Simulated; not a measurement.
# PdK2Cl6, a composed functional: a self-consistent calculation at fixed positions

Program: an electronic-structure code (development build), plane waves with its own PAW datasets. The cell is a known structure type with other elements put in, then strained and with its atoms displaced. It was generated, and needn't be a real material.

## Input

Lengths are in Å, energies in eV and positions fractional. Keys for the starting density, mixing and convergence are left out.

```yaml
crystal:
  lattice:
    - [0.029288, 4.92828, 4.901048]
    - [4.932992, 0.014233, 4.916103]
    - [4.925672, 4.936015, 0.021553]
  atoms:
    - { symbol: Pd, position: [0.974287, 0.003023, 0.002424] }
    - { symbol: K, position: [0.242063, 0.260792, 0.242378] }
    - { symbol: K, position: [0.755075, 0.753317, 0.745454] }
    - { symbol: Cl, position: [0.751104, 0.216285, 0.243257] }
    - { symbol: Cl, position: [0.260386, 0.768409, 0.214468] }
    - { symbol: Cl, position: [0.204197, 0.762147, 0.778891] }
    - { symbol: Cl, position: [0.762404, 0.221672, 0.767378] }
    - { symbol: Cl, position: [0.243287, 0.2293, 0.749607] }
    - { symbol: Cl, position: [0.758255, 0.765436, 0.248941] }
kpoints:
  mp_grid: { grid: [3, 3, 3], shift: [0.0, 0.0, 0.5] }
magnetization:
  spin_polarized: false
scf:
  occupations: { method: fermi_dirac, width: 0.0112 }
  lower_state_search: "off"
hamiltonian:
  pseudopotentials: { kind: paw }
  xc: { exchange: rpbe, correlation: lda }
basis:
  ecutwfc: 420
```

## Result

- Free energy: -16776.2096 eV per cell, -1864.0233 eV per atom (its zero depends on the PAW datasets)
- Energy extrapolated to zero smearing: -16776.2096 eV per cell
- Valence electrons: 78
- k-points at the start of the run: 14
- Spin: not polarised

Electrons near each atom are the smooth valence density's integral over a sphere (radii in Å: Pd 1.40, K 1.40, Cl 1.28). The spheres may overlap, only waves up to 11 Å⁻¹ are summed, and the values aren't ionic charges.

| Atom | Electrons |
|---|---|
| Pd 1 | 17.64 |
| K 2 | 7.80 |
| K 3 | 7.80 |
| Cl 4 | 6.31 |
| Cl 5 | 6.20 |
| Cl 6 | 6.28 |
| Cl 7 | 6.31 |
| Cl 8 | 6.21 |
| Cl 9 | 6.30 |

Long-wave Fourier components of the smooth valence density, as the integral over the cell of the density times exp(-iG·r), in electrons:

| h k l | d, Å | Re | Im |
|---|---|---|---|
| 1 1 1 | 5.697 | 18.4 | 2.11 |
| 0 1 0 | 5.676 | 19.9 | -0.06 |
| 0 0 1 | 5.664 | 18.9 | -0.21 |
| 1 0 0 | 5.652 | 18.2 | 2.63 |
| 1 0 1 | 4.925 | 12.0 | 2.47 |
| 0 1 1 | 4.915 | 12.2 | 0.78 |
| 1 1 0 | 4.898 | 11.6 | 4.30 |
| 1 1 2 | 3.487 | 15.6 | 0.88 |
| 1 2 1 | 3.482 | 16.1 | -0.67 |
| 2 1 1 | 3.475 | 14.7 | 6.45 |
| 1 -1 0 | 3.471 | 15.7 | 3.00 |
| 0 1 -1 | 3.471 | 15.8 | 0.26 |
| 1 0 -1 | 3.456 | 15.5 | -0.77 |
| 2 1 2 | 2.974 | 12.3 | 3.26 |

This state isn't known to be the ground state.
